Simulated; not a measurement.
# Li2GdF8Hf, PBE: a self-consistent calculation at fixed positions

Program: an electronic-structure code (development build), plane waves with its own PAW datasets. The cell is a known structure type with other elements put in, then strained and with its atoms displaced. It was generated, and needn't be a real material.

## Input

Lengths are in Å, energies in eV and positions fractional. Keys for the starting density, mixing and convergence are left out.

```yaml
crystal:
  lattice:
    - [0.005523, 5.047777, 0.001181]
    - [5.031936, 0.005523, 0.008815]
    - [2.509645, 2.525433, -5.197515]
  atoms:
    - { symbol: Li, position: [0.490196, 0.500672, 0.014161] }
    - { symbol: Gd, position: [0.007242, 0.03056, 0.997833] }
    - { symbol: F, position: [0.569053, 0.699892, 0.157863] }
    - { symbol: F, position: [0.323475, 0.758906, 0.792241] }
    - { symbol: F, position: [0.248553, 0.104542, 0.200073] }
    - { symbol: F, position: [0.888302, 0.439693, 0.801355] }
    - { symbol: F, position: [0.007616, 0.603797, 0.356344] }
    - { symbol: F, position: [0.406898, 0.362112, 0.605107] }
    - { symbol: F, position: [0.631193, 0.034534, 0.354803] }
    - { symbol: F, position: [0.958317, 0.994155, 0.630779] }
    - { symbol: Hf, position: [0.262167, 0.72589, 0.484322] }
    - { symbol: Li, position: [0.762849, 0.263775, 0.473393] }
kpoints:
  mp_grid: { grid: [4, 4, 4], shift: [0.0, 0.5, 0.5] }
magnetization:
  spin_polarized: false
scf:
  occupations: { method: fermi_dirac }
  lower_state_search: "off"
hamiltonian:
  pseudopotentials: { kind: paw }
  xc: pbe
basis:
  ecutwfc: 420
```

## Result

- Free energy: -31940.9756 eV per cell, -2661.7480 eV per atom (its zero depends on the PAW datasets)
- Energy extrapolated to zero smearing: -31940.5396 eV per cell
- Valence electrons: 106
- k-points at the start of the run: 32
- Spin: not polarised

Electrons near each atom are the smooth valence density's integral over a sphere (radii in Å: Li 1.40, Gd 1.40, F 0.96, Hf 1.40). The spheres may overlap, only waves up to 11 Å⁻¹ are summed, and the values aren't ionic charges.

| Atom | Electrons |
|---|---|
| Li 1 | 3.85 |
| Gd 2 | 16.13 |
| F 3 | 6.80 |
| F 4 | 6.76 |
| F 5 | 6.81 |
| F 6 | 6.80 |
| F 7 | 6.82 |
| F 8 | 6.82 |
| F 9 | 6.80 |
| F 10 | 6.75 |
| Hf 11 | 24.59 |
| Li 12 | 4.30 |

Long-wave Fourier components of the smooth valence density, as its integral over the cell times exp(-iG·r), in electrons:

| h k l | d, Å | Re | Im |
|---|---|---|---|
| 0 0 1 | 5.202 | -15.6 | -3.18 |
| 1 0 0 | 4.542 | 9.35 | -22.3 |
| 1 0 1 | 4.541 | 9.81 | 23.1 |
| 0 1 0 | 4.536 | 8.95 | 20.0 |
| 0 1 1 | 4.524 | 15.4 | -22.4 |
| 1 1 1 | 3.568 | -7.19 | -7.67 |
| 1 -1 0 | 3.560 | -8.16 | 6.09 |
| 1 1 0 | 2.946 | 28.2 | -3.44 |
| 1 -1 1 | 2.941 | 27.8 | -0.88 |
| 1 1 2 | 2.938 | 28.4 | 4.35 |
| 1 -1 -1 | 2.935 | 29.3 | -0.98 |
| 0 1 -1 | 2.860 | 5.18 | -6.78 |
| 1 0 -1 | 2.859 | 6.04 | 7.03 |
| 1 0 2 | 2.858 | 3.18 | -5.29 |

This state isn't known to be the ground state.
